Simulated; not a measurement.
# Ti2As2Te2, r2SCAN: a self-consistent calculation at fixed positions

Program: an electronic-structure code (development build), plane waves with its own PAW datasets. The cell is disordered. It was generated, and needn't be a real material.

## Input

Lengths are in Å, energies in eV and positions fractional. Keys for the starting density, mixing and convergence are left out.

```yaml
crystal:
  lattice:
    - [4.552485, 0.943819, 0.161463]
    - [-0.31456, 6.06067, -0.160268]
    - [0.104521, 0.162256, 4.482617]
  atoms:
    - { symbol: Ti, position: [0.450183, 0.578739, 0.936355] }
    - { symbol: Ti, position: [0.412258, 0.119399, 0.194426] }
    - { symbol: As, position: [0.914894, 0.845712, 0.015669] }
    - { symbol: As, position: [0.147027, 0.809061, 0.500941] }
    - { symbol: Te, position: [0.942927, 0.471634, 0.283455] }
    - { symbol: Te, position: [0.777608, 0.176965, 0.672233] }
kpoints:
  mp_grid: { grid: [4, 3, 4], shift: [0.5, 0.0, 0.5] }
magnetization:
  spin_polarized: false
scf:
  occupations: { method: fermi_dirac }
  lower_state_search: "off"
hamiltonian:
  pseudopotentials: { kind: paw }
  xc: r2scan
basis:
  ecutwfc: 500
```

## Result

- Free energy: -28724.4774 eV per cell, -4787.4129 eV per atom (its zero depends on the PAW datasets)
- Energy extrapolated to zero smearing: -28724.3785 eV per cell
- Valence electrons: 86
- k-points at the start of the run: 24
- Spin: not polarised

Electrons near each atom are the smooth valence density's integral over a sphere (radii in Å: Ti 1.40, As 1.40, Te 1.40). The spheres may overlap, only waves up to 11 Å⁻¹ are summed, and the values aren't ionic charges.

| Atom | Electrons |
|---|---|
| Ti 1 | 10.74 |
| Ti 2 | 10.74 |
| As 3 | 14.48 |
| As 4 | 14.38 |
| Te 5 | 14.40 |
| Te 6 | 14.39 |

Long-wave Fourier components of the smooth valence density, as its integral over the cell times exp(-iG·r), in electrons:

| h k l | d, Å | Re | Im |
|---|---|---|---|
| 0 1 0 | 6.001 | 3.46 | 6.60 |
| 1 0 0 | 4.589 | 14.8 | 5.16 |
| 0 0 1 | 4.477 | 3.37 | -7.44 |
| 1 1 0 | 3.944 | 13.2 | 12.4 |
| 0 1 -1 | 3.591 | -3.20 | -0.19 |
| 0 1 1 | 3.587 | -1.77 | 10.8 |
| 1 -1 0 | 3.406 | -11.1 | -11.4 |
| 1 0 1 | 3.313 | -16.9 | -0.33 |
| 1 0 -1 | 3.107 | -1.55 | 9.77 |
| 1 1 1 | 3.042 | -11.7 | 32.0 |
| 0 2 0 | 3.001 | -3.53 | -1.13 |
| 1 1 -1 | 2.883 | -3.18 | -18.2 |
| 1 -1 1 | 2.776 | 7.97 | 9.02 |
| 1 2 0 | 2.705 | -3.24 | 24.0 |

This state isn't known to be the ground state.
